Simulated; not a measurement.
# NbCrF6Pd2NaRe3, r2SCAN: a self-consistent calculation at fixed positions

Program: an electronic-structure code (development build), plane waves with its own PAW datasets. The cell is a stack of two films. It was generated, and needn't be a real material.

## Input

Lengths are in Å, energies in eV and positions fractional. Keys for the starting density, mixing and convergence are left out.

```yaml
crystal:
  lattice:
    - [5.377835, -0.061426, 0.019109]
    - [2.634276, 4.758957, 0.066415]
    - [0.033441, 0.111865, 9.759542]
  atoms:
    - { symbol: Nb, position: [0.389253, 0.375611, 0.045162] }
    - { symbol: Cr, position: [0.740137, 0.682007, 0.308705] }
    - { symbol: F, position: [0.546761, 0.557835, 0.179391] }
    - { symbol: F, position: [0.383546, 0.825643, 0.445221] }
    - { symbol: F, position: [0.938029, 0.80599, 0.460147] }
    - { symbol: F, position: [0.097135, 0.528356, 0.179915] }
    - { symbol: F, position: [0.93706, 0.2748, 0.472081] }
    - { symbol: F, position: [0.575227, 0.078991, 0.152712] }
    - { symbol: Pd, position: [0.853822, 0.839263, 0.641501] }
    - { symbol: Pd, position: [0.1914, 0.217712, 0.659745] }
    - { symbol: Na, position: [0.519191, 0.52586, 0.639681] }
    - { symbol: Re, position: [0.506099, 0.085519, 0.832209] }
    - { symbol: Re, position: [0.015763, 0.016322, 0.871457] }
    - { symbol: Re, position: [0.999655, 0.559517, 0.849844] }
kpoints:
  mp_grid: { grid: [4, 4, 2], shift: [0.5, 0.0, 0.0] }
magnetization:
  spin_polarized: false
scf:
  occupations: { method: gaussian, width: 0.2354 }
  lower_state_search: "off"
hamiltonian:
  pseudopotentials: { kind: paw }
  xc: r2scan
basis:
  ecutwfc: 500
```

## Result

- Free energy: -60898.8225 eV per cell, -4349.9159 eV per atom (its zero depends on the PAW datasets)
- Energy extrapolated to zero smearing: -60898.5889 eV per cell
- Valence electrons: 159
- k-points at the start of the run: 16
- Spin: not polarised

Electrons near each atom are the smooth valence density's integral over a sphere (radii in Å: Nb 1.40, Cr 1.40, F 0.96, Pd 1.40, Na 1.40, Re 1.40). The spheres may overlap, only waves up to 11 Å⁻¹ are summed, and the values aren't ionic charges.

| Atom | Electrons |
|---|---|
| Nb 1 | 12.00 |
| Cr 2 | 12.85 |
| F 3 | 6.76 |
| F 4 | 6.65 |
| F 5 | 6.79 |
| F 6 | 6.78 |
| F 7 | 6.66 |
| F 8 | 6.84 |
| Pd 9 | 17.81 |
| Pd 10 | 17.56 |
| Na 11 | 8.32 |
| Re 12 | 13.98 |
| Re 13 | 13.48 |
| Re 14 | 13.78 |

Long-wave Fourier components of the smooth valence density, as its integral over the cell times exp(-iG·r), in electrons:

| h k l | d, Å | Re | Im |
|---|---|---|---|
| 0 0 1 | 9.757 | -4.03 | 29.3 |
| 0 0 2 | 4.879 | -15.1 | -6.58 |
| 0 1 0 | 4.788 | 0.04 | 5.75 |
| 1 0 0 | 4.735 | 10.7 | 5.09 |
| 1 1 0 | 4.643 | -28.4 | 15.6 |
| 0 1 1 | 4.339 | 8.72 | 4.57 |
| 1 0 -1 | 4.268 | -22.8 | -29.9 |
| 0 1 -1 | 4.259 | -20.0 | -38.2 |
| 1 0 1 | 4.251 | -0.74 | 9.03 |
| 1 1 1 | 4.222 | -6.94 | 13.7 |
| 1 1 -1 | 4.164 | 9.79 | 26.5 |
| 0 1 2 | 3.458 | -7.10 | 7.47 |
| 1 0 -2 | 3.406 | 9.81 | -22.5 |
| 1 1 2 | 3.393 | 32.8 | -0.29 |

This state isn't known to be the ground state.
